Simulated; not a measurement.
# Pa, r2SCAN with spin-orbit coupling: a self-consistent calculation at fixed positions

Program: an electronic-structure code (development build), plane waves with its own PAW datasets. The cell is a known structure type with other elements put in, then strained and with its atoms displaced. It was generated, and needn't be a real material.

## Input

Lengths are in Å, energies in eV and positions fractional. Keys for the starting density, mixing and convergence are left out.

```yaml
crystal:
  lattice:
    - [0.057152, 2.45163, 2.440891]
    - [2.264029, 0.145367, 2.352676]
    - [2.38552, 2.484906, 0.023876]
  atoms:
    - { symbol: Pa, position: [0.974668, 0.003573, 0.982112] }
kpoints:
  mp_grid: { grid: [7, 7, 6], shift: [0.5, 0.0, 0.5] }
magnetization:
  noncollinear: true
  spin_orbit: true
scf:
  occupations: { method: fermi_dirac, width: 0.0299 }
hamiltonian:
  pseudopotentials: { kind: paw_fr }
  xc: r2scan
basis:
  ecutwfc: 500
```

## Result

- Free energy: -13627.0472 eV per cell, -13627.0472 eV per atom (its zero depends on the PAW datasets)
- Energy extrapolated to zero smearing: -13627.0448 eV per cell
- Valence electrons: 13
- k-points at the start of the run: 147
- Spin: spinor wavefunctions, with every site's spin moment under 0.01 μB

Electrons near each atom are the smooth valence density's integral over a sphere (radii in Å: Pa 1.40). The spheres may overlap, only waves up to 11 Å⁻¹ are summed, and the values aren't ionic charges.

| Atom | Electrons |
|---|---|
| Pa 1 | 9.87 |

Long-wave Fourier components of the smooth valence density, as its integral over the cell times exp(-iG·r), in electrons:

| h k l | d, Å | Re | Im |
|---|---|---|---|
| 1 1 1 | 2.806 | 3.92 | 1.00 |
| 0 0 1 | 2.774 | 3.91 | 0.44 |
| 1 0 0 | 2.716 | 3.70 | 0.59 |
| 0 1 0 | 2.585 | 3.34 | -0.07 |
| 1 0 1 | 2.388 | 2.63 | 0.73 |
| 1 1 0 | 2.382 | 2.71 | 0.37 |
| 0 1 1 | 2.291 | 2.44 | 0.22 |
| 2 1 1 | 1.729 | 0.81 | 0.35 |
| 1 1 2 | 1.721 | 0.82 | 0.31 |
| 1 0 -1 | 1.677 | 0.75 | 0.04 |
| 0 1 -1 | 1.647 | 0.66 | -0.09 |
| 1 2 1 | 1.627 | 0.60 | 0.14 |
| 1 -1 0 | 1.593 | 0.53 | 0.10 |
| 2 1 2 | 1.482 | 0.16 | 0.09 |

This state isn't known to be the ground state.
